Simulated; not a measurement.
# O6F2Be4B2Cu2AgSi, PBE: a self-consistent calculation at fixed positions

Program: an electronic-structure code (development build), plane waves with its own PAW datasets. The cell is a stack of two films. It was generated, and needn't be a real material.

## Input

Lengths are in Å, energies in eV and positions fractional. Keys for the starting density, mixing and convergence are left out.

```yaml
crystal:
  lattice:
    - [4.300677, 0.00342, -0.003596]
    - [2.152966, 3.710029, -0.011301]
    - [-0.01032, -0.031494, 12.292722]
  atoms:
    - { symbol: O, position: [0.007753, 0.053807, 0.578986] }
    - { symbol: O, position: [0.674456, 0.034022, 0.23681] }
    - { symbol: F, position: [0.366827, 0.073054, 0.407175] }
    - { symbol: F, position: [0.705271, 0.342587, 0.055894] }
    - { symbol: Be, position: [0.349457, 0.057852, 0.528591] }
    - { symbol: Be, position: [0.02141, 0.715883, 0.620118] }
    - { symbol: Be, position: [0.357417, 0.017932, 0.279375] }
    - { symbol: Be, position: [0.679115, 0.364354, 0.19169] }
    - { symbol: B, position: [0.702827, 0.389945, 0.567639] }
    - { symbol: B, position: [0.99599, 0.708789, 0.233088] }
    - { symbol: O, position: [0.332893, 0.719629, 0.237991] }
    - { symbol: O, position: [0.030089, 0.358754, 0.22776] }
    - { symbol: O, position: [0.378018, 0.37496, 0.569338] }
    - { symbol: O, position: [0.65911, 0.696512, 0.577378] }
    - { symbol: Cu, position: [0.967955, 0.05465, 0.933573] }
    - { symbol: Cu, position: [0.256618, 0.413823, 0.794842] }
    - { symbol: Ag, position: [0.606035, 0.714082, 0.866699] }
    - { symbol: Si, position: [0.920182, 0.070575, 0.736314] }
kpoints:
  mp_grid: { grid: [5, 5, 2], shift: [0.0, 0.5, 0.5] }
magnetization:
  spin_polarized: false
scf:
  occupations: { method: fermi_dirac }
  lower_state_search: "off"
hamiltonian:
  pseudopotentials: { kind: paw }
  xc: pbe
basis:
  ecutwfc: 420
```

## Result

- Free energy: -27191.4529 eV per cell, -1510.6363 eV per atom (its zero depends on the PAW datasets)
- Energy extrapolated to zero smearing: -27191.4087 eV per cell
- Valence electrons: 125
- k-points at the start of the run: 25
- Spin: not polarised

Electrons near each atom are the smooth valence density's integral over a sphere (radii in Å: O 0.95, F 0.96, Be 1.31, B 1.15, Cu 1.40, Ag 1.40, Si 1.40). The spheres may overlap, only waves up to 11 Å⁻¹ are summed, and the values aren't ionic charges.

| Atom | Electrons |
|---|---|
| O 1 | 6.09 |
| O 2 | 6.07 |
| F 3 | 6.84 |
| F 4 | 6.73 |
| Be 5 | 5.97 |
| Be 6 | 4.58 |
| Be 7 | 6.38 |
| Be 8 | 5.09 |
| B 9 | 5.84 |
| B 10 | 4.68 |
| O 11 | 6.01 |
| O 12 | 5.99 |
| O 13 | 6.02 |
| O 14 | 6.14 |
| Cu 15 | 18.65 |
| Cu 16 | 18.57 |
| Ag 17 | 18.19 |
| Si 18 | 3.72 |

Long-wave Fourier components of the smooth valence density, as its integral over the cell times exp(-iG·r), in electrons:

| h k l | d, Å | Re | Im |
|---|---|---|---|
| 0 0 1 | 12.293 | 16.0 | 23.6 |
| 0 0 2 | 6.146 | -8.61 | 19.3 |
| 0 0 3 | 4.098 | -23.1 | 35.9 |
| 1 1 0 | 3.723 | 5.29 | -5.75 |
| 1 0 0 | 3.718 | -1.41 | -1.19 |
| 0 1 0 | 3.708 | 1.22 | -7.95 |
| 1 1 -1 | 3.567 | 19.5 | -4.49 |
| 1 0 1 | 3.560 | 14.5 | 13.1 |
| 1 1 1 | 3.559 | 12.2 | -6.41 |
| 1 0 -1 | 3.558 | 5.53 | 11.9 |
| 0 1 -1 | 3.555 | 2.75 | 11.3 |
| 0 1 1 | 3.545 | -1.58 | -10.3 |
| 1 1 -2 | 3.190 | 12.6 | -6.19 |
| 1 0 2 | 3.183 | 12.0 | 14.1 |

This state isn't known to be the ground state.
